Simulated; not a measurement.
# ErPt3, PBE: a self-consistent calculation at fixed positions

Program: an electronic-structure code (development build), plane waves with its own PAW datasets. The cell matches entry 1524324 of the Crystallography Open Database, at 1.024 times its volume per atom.

## Input

Lengths are in Å, energies in eV and positions fractional. Keys for the starting density, mixing and convergence are left out.

```yaml
crystal:
  lattice:
    - [4.084767, 0.0, 0.0]
    - [0.0, 4.084767, 0.0]
    - [0.0, 0.0, 4.084767]
  atoms:
    - { symbol: Er, position: [0.0, 0.0, 0.0] }
    - { symbol: Pt, position: [0.0, 0.5, 0.5] }
    - { symbol: Pt, position: [0.5, 0.0, 0.5] }
    - { symbol: Pt, position: [0.5, 0.5, 0.0] }
kpoints:
  mp_grid: { grid: [5, 5, 5], shift: [0.5, 0.5, 0.5] }
magnetization:
  spin_polarized: false
scf:
  occupations: { method: fermi_dirac }
  lower_state_search: "off"
hamiltonian:
  pseudopotentials: { kind: paw }
  xc: pbe
basis:
  ecutwfc: 420
```

## Result

- Free energy: -49658.2341 eV per cell, -12414.5585 eV per atom (its zero depends on the PAW datasets)
- Energy extrapolated to zero smearing: -49657.8847 eV per cell
- Valence electrons: 76
- k-points at the start of the run: 10
- Spin: not polarised

Electrons near each atom are the smooth valence density's integral over a sphere (radii in Å: Er 1.40, Pt 1.40). The spheres may overlap, only waves up to 11 Å⁻¹ are summed, and the values aren't ionic charges.

| Atom | Electrons |
|---|---|
| Er 1 | 20.26 |
| Pt 2 | 16.99 |
| Pt 3 | 16.99 |
| Pt 4 | 16.99 |

Long-wave Fourier components of the smooth valence density, as its integral over the cell times exp(-iG·r), in electrons:

| h k l | d, Å | Re | Im |
|---|---|---|---|
| 0 0 1 | 4.085 | 3.61 | 0.00 |
| 0 1 0 | 4.085 | 3.61 | 0.00 |
| 1 0 0 | 4.085 | 3.61 | 0.00 |
| 0 1 1 | 2.888 | 3.68 | 0.00 |
| 0 1 -1 | 2.888 | 3.68 | 0.00 |
| 1 0 1 | 2.888 | 3.68 | 0.00 |
| 1 0 -1 | 2.888 | 3.68 | 0.00 |
| 1 1 0 | 2.888 | 3.68 | 0.00 |
| 1 -1 0 | 2.888 | 3.68 | 0.00 |
| 1 1 1 | 2.358 | 36.7 | 0.00 |
| 1 1 -1 | 2.358 | 36.7 | 0.00 |
| 1 -1 1 | 2.358 | 36.7 | 0.00 |
| 1 -1 -1 | 2.358 | 36.7 | 0.00 |
| 0 0 2 | 2.042 | 30.2 | 0.00 |

This state isn't known to be the ground state.
